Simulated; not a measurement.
# La3Mg3Ag3, PBE: a self-consistent calculation at fixed positions

Program: an electronic-structure code (development build), plane waves with its own PAW datasets. The cell is a crystal's, with a point defect. It was generated, and needn't be a real material.

## Input

Lengths are in Å, energies in eV and positions fractional. Keys for the starting density, mixing and convergence are left out.

```yaml
crystal:
  lattice:
    - [4.110411, 7.018992, -0.10264]
    - [-3.914113, 6.905659, -0.04755]
    - [-0.029756, -0.046837, 4.321292]
  atoms:
    - { symbol: La, position: [0.57566, 0.391251, 0.469646] }
    - { symbol: La, position: [0.430481, 0.956537, 0.541479] }
    - { symbol: La, position: [0.04715, 0.57715, 0.471767] }
    - { symbol: Mg, position: [0.315962, 0.316806, 0.912001] }
    - { symbol: Ag, position: [0.687157, 0.674641, 0.98165] }
    - { symbol: Ag, position: [0.019173, 0.98826, 0.537166] }
    - { symbol: Mg, position: [0.262439, 0.712885, 0.03665] }
    - { symbol: Ag, position: [0.737392, 0.001297, 0.980114] }
    - { symbol: Mg, position: [0.016998, 0.279532, 0.949048] }
kpoints:
  mp_grid: { grid: [3, 3, 4], shift: [0.0, 0.0, 0.5] }
magnetization:
  spin_polarized: false
scf:
  occupations: { method: fermi_dirac }
  lower_state_search: "off"
hamiltonian:
  pseudopotentials: { kind: paw }
  xc: pbe
basis:
  ecutwfc: 420
```

## Result

- Free energy: -47293.4661 eV per cell, -5254.8296 eV per atom (its zero depends on the PAW datasets)
- Energy extrapolated to zero smearing: -47293.3253 eV per cell
- Valence electrons: 120
- k-points at the start of the run: 18
- Spin: not polarised

Electrons near each atom are the smooth valence density's integral over a sphere (radii in Å: La 1.40, Mg 1.40, Ag 1.40). The spheres may overlap, only waves up to 11 Å⁻¹ are summed, and the values aren't ionic charges.

| Atom | Electrons |
|---|---|
| La 1 | 8.17 |
| La 2 | 8.21 |
| La 3 | 8.26 |
| Mg 4 | 9.21 |
| Ag 5 | 18.10 |
| Ag 6 | 18.02 |
| Mg 7 | 8.96 |
| Ag 8 | 17.99 |
| Mg 9 | 8.94 |

Long-wave Fourier components of the smooth valence density, as the integral over the cell of the density times exp(-iG·r), in electrons:

| h k l | d, Å | Re | Im |
|---|---|---|---|
| 1 0 0 | 7.036 | 6.55 | 10.6 |
| 1 1 0 | 6.959 | 0.80 | 5.07 |
| 0 1 0 | 6.867 | 13.2 | 9.13 |
| 0 0 1 | 4.320 | 19.6 | 11.7 |
| 2 1 0 | 4.066 | 13.3 | -9.80 |
| 1 -1 0 | 4.011 | 18.8 | 13.9 |
| 1 2 0 | 3.968 | 20.9 | 10.4 |
| 1 0 -1 | 3.719 | -12.3 | 14.0 |
| 1 1 -1 | 3.706 | -21.8 | 6.07 |
| 0 1 1 | 3.658 | -2.61 | 10.7 |
| 0 1 -1 | 3.655 | -13.8 | -0.41 |
| 1 0 1 | 3.645 | -12.0 | 18.2 |
| 1 1 1 | 3.636 | -19.7 | -2.87 |
| 2 0 0 | 3.518 | -4.99 | -13.4 |

This state isn't known to be the ground state.
